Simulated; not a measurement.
# Tl6Ge3La2, a composed functional: a self-consistent calculation at fixed positions

Program: an electronic-structure code (development build), plane waves with its own PAW datasets. The cell is a known structure type with other elements put in, at an estimated volume. It was generated, and needn't be a real material.

## Input

Lengths are in Å, energies in eV and positions fractional. Keys for the starting density, mixing and convergence are left out.

```yaml
crystal:
  lattice:
    - [8.779857, 0.0, 0.0]
    - [-4.389928, 7.603583, 0.0]
    - [0.0, 0.0, 4.726143]
  atoms:
    - { symbol: Tl, position: [0.188, 0.0, 0.0] }
    - { symbol: Tl, position: [0.812, 0.812, 0.0] }
    - { symbol: Tl, position: [0.0, 0.188, 0.0] }
    - { symbol: Ge, position: [0.3775, 0.0, 0.5] }
    - { symbol: Ge, position: [0.6225, 0.6225, 0.5] }
    - { symbol: Ge, position: [0.0, 0.3775, 0.5] }
    - { symbol: La, position: [0.3333, 0.6667, 0.0] }
    - { symbol: La, position: [0.6667, 0.3333, 0.0] }
    - { symbol: Tl, position: [0.7089, 0.0, 0.5] }
    - { symbol: Tl, position: [0.2911, 0.2911, 0.5] }
    - { symbol: Tl, position: [0.0, 0.7089, 0.5] }
kpoints:
  mp_grid: { grid: [3, 3, 4], shift: [0.0, 0.0, 0.0] }
magnetization:
  spin_polarized: false
scf:
  occupations: { method: fermi_dirac }
  lower_state_search: "off"
hamiltonian:
  pseudopotentials: { kind: paw }
  xc: { exchange: r2scan, correlation: pbesol }
basis:
  ecutwfc: 500
```

## Result

- Free energy: -94312.5502 eV per cell, -8573.8682 eV per atom (its zero depends on the PAW datasets)
- Energy extrapolated to zero smearing: -94312.4583 eV per cell
- Valence electrons: 142
- k-points at the start of the run: 12
- Spin: not polarised

Electrons near each atom are the smooth valence density's integral over a sphere (radii in Å: Tl 1.40, Ge 1.40, La 1.40). The spheres may overlap, only waves up to 11 Å⁻¹ are summed, and the values aren't ionic charges.

| Atom | Electrons |
|---|---|
| Tl 1 | 11.41 |
| Tl 2 | 11.41 |
| Tl 3 | 11.41 |
| Ge 4 | 12.83 |
| Ge 5 | 12.83 |
| Ge 6 | 12.83 |
| La 7 | 8.06 |
| La 8 | 8.06 |
| Tl 9 | 11.32 |
| Tl 10 | 11.32 |
| Tl 11 | 11.32 |

Long-wave Fourier components of the smooth valence density, as its integral over the cell times exp(-iG·r), in electrons:

| h k l | d, Å | Re | Im |
|---|---|---|---|
| 1 0 0 | 7.604 | 11.4 | 0.00 |
| 0 1 0 | 7.604 | 11.4 | 0.00 |
| 1 -1 0 | 7.604 | 11.4 | 0.00 |
| 0 0 1 | 4.726 | -22.1 | 0.00 |
| 1 1 0 | 4.390 | -16.1 | -15.6 |
| 2 -1 0 | 4.390 | -16.1 | 15.6 |
| 1 -2 0 | 4.390 | -16.1 | -15.6 |
| 1 0 1 | 4.014 | 10.5 | 0.00 |
| 1 0 -1 | 4.014 | 10.5 | 0.00 |
| 0 1 1 | 4.014 | 10.5 | 0.00 |
| 0 1 -1 | 4.014 | 10.5 | 0.00 |
| 1 -1 1 | 4.014 | 10.5 | 0.00 |
| 1 -1 -1 | 4.014 | 10.5 | 0.00 |
| 2 0 0 | 3.802 | -3.77 | 0.00 |

This state isn't known to be the ground state.
